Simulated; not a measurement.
# CoTaBa2O6, PBE: a self-consistent calculation at fixed positions

Program: an electronic-structure code (development build), plane waves with its own PAW datasets. The cell is a known structure type with other elements put in, at an estimated volume. It was generated, and needn't be a real material.

## Input

Lengths are in Å, energies in eV and positions fractional. Keys for the starting density, mixing and convergence are left out.

```yaml
crystal:
  lattice:
    - [0.0, 3.90507262, 3.90507262]
    - [3.90507262, 0.0, 3.90507262]
    - [3.90507262, 3.90507262, 0.0]
  atoms:
    - { symbol: Co, position: [0.0, 0.0, 0.0], spin: 3.0 }
    - { symbol: Ta, position: [0.5, 0.5, 0.5] }
    - { symbol: Ba, position: [0.25, 0.25, 0.25] }
    - { symbol: Ba, position: [0.75, 0.75, 0.75] }
    - { symbol: O, position: [0.754796798, 0.245203202, 0.245203202] }
    - { symbol: O, position: [0.245203202, 0.754796798, 0.754796798] }
    - { symbol: O, position: [0.245203202, 0.754796798, 0.245203202] }
    - { symbol: O, position: [0.754796798, 0.245203202, 0.754796798] }
    - { symbol: O, position: [0.245203202, 0.245203202, 0.754796798] }
    - { symbol: O, position: [0.754796798, 0.754796798, 0.245203202] }
kpoints:
  mp_grid: { grid: [4, 4, 4], shift: [0.0, 0.0, 0.0] }
magnetization:
  spin_polarized: true
scf:
  occupations: { method: gaussian, width: 0.019 }
hamiltonian:
  pseudopotentials: { kind: paw }
  xc: pbe
basis:
  ecutwfc: 420
```

## Result

- Free energy: -30371.4113 eV per cell, -3037.1411 eV per atom (its zero depends on the PAW datasets)
- Energy extrapolated to zero smearing: -30371.4113 eV per cell
- Valence electrons: 86
- k-points at the start of the run: 8
- Spin: collinear, with every site's spin moment under 0.01 μB

Electrons near each atom are the smooth valence density's integral over a sphere (radii in Å: Co 1.39, Ta 1.40, Ba 1.40, O 0.95). The spheres may overlap, only waves up to 11 Å⁻¹ are summed, and the values aren't ionic charges.

| Atom | Electrons |
|---|---|
| Co 1 | 17.80 |
| Ta 2 | 12.00 |
| Ba 3 | 7.51 |
| Ba 4 | 7.51 |
| O 5 | 5.75 |
| O 6 | 5.75 |
| O 7 | 5.75 |
| O 8 | 5.75 |
| O 9 | 5.75 |
| O 10 | 5.75 |

Long-wave Fourier components of the smooth valence density, as its integral over the cell times exp(-iG·r), in electrons:

| h k l | d, Å | Re | Im |
|---|---|---|---|
| 0 0 1 | 4.509 | 6.34 | 0.00 |
| 0 1 0 | 4.509 | 6.34 | 0.00 |
| 1 0 0 | 4.509 | 6.34 | 0.00 |
| 1 1 1 | 4.509 | 6.34 | 0.00 |
| 0 1 1 | 3.905 | 22.0 | 0.00 |
| 1 0 1 | 3.905 | 22.0 | 0.00 |
| 1 1 0 | 3.905 | 22.0 | 0.00 |
| 1 2 1 | 2.761 | 15.0 | 0.00 |
| 2 1 1 | 2.761 | 15.0 | 0.00 |
| 0 1 -1 | 2.761 | 15.0 | 0.00 |
| 1 0 -1 | 2.761 | 15.0 | 0.00 |
| 1 1 2 | 2.761 | 15.0 | 0.00 |
| 1 -1 0 | 2.761 | 15.0 | 0.00 |
| 0 1 2 | 2.355 | 5.94 | 0.00 |

This state isn't known to be the ground state.
